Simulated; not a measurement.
# Tl2Cl8Ba2, r2SCAN: a self-consistent calculation at fixed positions

Program: an electronic-structure code (development build), plane waves with its own PAW datasets. The cell is a known structure type with other elements put in, then strained and with its atoms displaced. It was generated, and needn't be a real material.

## Input

Lengths are in Å, energies in eV and positions fractional. Keys for the starting density, mixing and convergence are left out.

```yaml
crystal:
  lattice:
    - [0.042769, 6.967488, -0.085272]
    - [7.073212, 0.042769, -0.298827]
    - [3.890269, 3.599946, -7.747318]
  atoms:
    - { symbol: Tl, position: [0.371341, 0.118683, 0.754913] }
    - { symbol: Tl, position: [0.621262, 0.874636, 0.26133] }
    - { symbol: Cl, position: [0.697687, 0.365239, 0.581065] }
    - { symbol: Cl, position: [0.872623, 0.71519, 0.07973] }
    - { symbol: Cl, position: [0.220311, 0.046647, 0.577598] }
    - { symbol: Cl, position: [0.549395, 0.219365, 0.070243] }
    - { symbol: Cl, position: [0.283657, 0.636707, 0.415289] }
    - { symbol: Cl, position: [0.122309, 0.282717, 0.915512] }
    - { symbol: Cl, position: [0.793041, 0.958135, 0.417764] }
    - { symbol: Cl, position: [0.449112, 0.794068, 0.920378] }
    - { symbol: Ba, position: [0.874075, 0.632164, 0.73902] }
    - { symbol: Ba, position: [0.129389, 0.368883, 0.238728] }
kpoints:
  mp_grid: { grid: [3, 3, 3], shift: [0.0, 0.0, 0.5] }
magnetization:
  spin_polarized: false
scf:
  occupations: { method: fermi_dirac }
  lower_state_search: "off"
hamiltonian:
  pseudopotentials: { kind: paw }
  xc: r2scan
basis:
  ecutwfc: 500
```

## Result

- Free energy: -43534.2332 eV per cell, -3627.8528 eV per atom (its zero depends on the PAW datasets)
- Energy extrapolated to zero smearing: -43534.1380 eV per cell
- Valence electrons: 102
- k-points at the start of the run: 14
- Spin: not polarised

Electrons near each atom are the smooth valence density's integral over a sphere (radii in Å: Tl 1.40, Cl 1.28, Ba 1.40). The spheres may overlap, only waves up to 11 Å⁻¹ are summed, and the values aren't ionic charges.

| Atom | Electrons |
|---|---|
| Tl 1 | 11.47 |
| Tl 2 | 11.43 |
| Cl 3 | 6.29 |
| Cl 4 | 6.23 |
| Cl 5 | 6.25 |
| Cl 6 | 6.28 |
| Cl 7 | 6.29 |
| Cl 8 | 6.25 |
| Cl 9 | 6.28 |
| Cl 10 | 6.32 |
| Ba 11 | 7.29 |
| Ba 12 | 7.29 |

Long-wave Fourier components of the smooth valence density, as its integral over the cell times exp(-iG·r), in electrons:

| h k l | d, Å | Re | Im |
|---|---|---|---|
| 0 0 1 | 7.533 | -0.22 | 0.14 |
| 0 1 1 | 6.609 | 7.68 | -1.05 |
| 1 0 1 | 6.381 | 8.68 | -1.20 |
| 1 0 0 | 6.265 | -8.60 | -0.63 |
| 0 1 0 | 6.187 | 9.73 | 0.15 |
| 1 1 1 | 4.982 | 0.65 | -0.83 |
| 1 -1 0 | 4.930 | -0.08 | -0.75 |
| 1 1 2 | 4.313 | 30.3 | 0.94 |
| 0 1 2 | 4.268 | -12.5 | 2.13 |
| 1 -1 -1 | 4.209 | -28.5 | 0.11 |
| 1 0 2 | 4.121 | 11.2 | -1.05 |
| 1 -1 1 | 4.046 | 28.8 | -0.27 |
| 1 0 -1 | 4.028 | -11.4 | -0.58 |
| 1 1 0 | 4.014 | -26.8 | -0.25 |

This state isn't known to be the ground state.
